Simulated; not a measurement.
# NaOCN, PBE: a self-consistent calculation at fixed positions

Program: an electronic-structure code (development build), plane waves with its own PAW datasets. The cell is strained, with displaced atoms. It was generated, and needn't be a real material.

## Input

Lengths are in Å, energies in eV and positions fractional. Keys for the starting density, mixing and convergence are left out.

```yaml
crystal:
  lattice:
    - [1.202296, -3.341183, -0.055507]
    - [0.004128, 1.824417, -2.959522]
    - [4.434514, 3.365592, 0.063336]
  atoms:
    - { symbol: Na, position: [0.505618, 0.466077, 0.498239] }
    - { symbol: O, position: [0.964858, 0.141947, 0.78136] }
    - { symbol: C, position: [0.991755, 0.983023, 0.006645] }
    - { symbol: "N", position: [0.116951, 0.923623, 0.239202] }
kpoints:
  mp_grid: { grid: [6, 6, 4], shift: [0.0, 0.0, 0.0] }
magnetization:
  spin_polarized: false
scf:
  occupations: { method: fermi_dirac }
  lower_state_search: "off"
hamiltonian:
  pseudopotentials: { kind: paw }
  xc: pbe
basis:
  ecutwfc: 420
```

## Result

- Free energy: -2689.8208 eV per cell, -672.4552 eV per atom (its zero depends on the PAW datasets)
- Energy extrapolated to zero smearing: -2689.8208 eV per cell
- Valence electrons: 24
- k-points at the start of the run: 76
- Spin: not polarised

Electrons near each atom are the smooth valence density's integral over a sphere (radii in Å: Na 1.40, O 0.95, C 1.06, N 1.02). The spheres may overlap, only waves up to 11 Å⁻¹ are summed, and the values aren't ionic charges.

| Atom | Electrons |
|---|---|
| Na 1 | 8.33 |
| O 2 | 6.02 |
| C 3 | 5.49 |
| N 4 | 5.26 |

Long-wave Fourier components of the smooth valence density, as its integral over the cell times exp(-iG·r), in electrons:

| h k l | d, Å | Re | Im |
|---|---|---|---|
| 0 0 1 | 5.208 | -3.38 | 0.56 |
| 1 0 0 | 3.064 | 2.47 | -1.05 |
| 0 1 0 | 2.990 | 1.42 | -3.05 |
| 1 -1 -1 | 2.962 | 3.22 | 1.52 |
| 1 0 -1 | 2.879 | 12.7 | -1.76 |
| 0 1 1 | 2.847 | 13.9 | 0.73 |
| 1 -1 0 | 2.827 | 11.3 | -0.96 |
| 0 0 2 | 2.604 | 1.21 | 1.00 |
| 1 0 1 | 2.454 | 5.86 | 1.42 |
| 0 1 -1 | 2.397 | 3.91 | 1.08 |
| 1 -1 -2 | 2.380 | 6.48 | -2.60 |
| 1 0 -2 | 2.190 | -8.69 | 0.39 |
| 0 1 2 | 2.189 | -7.11 | 0.52 |
| 1 -1 1 | 2.182 | -9.04 | 2.23 |

This state isn't known to be the ground state.
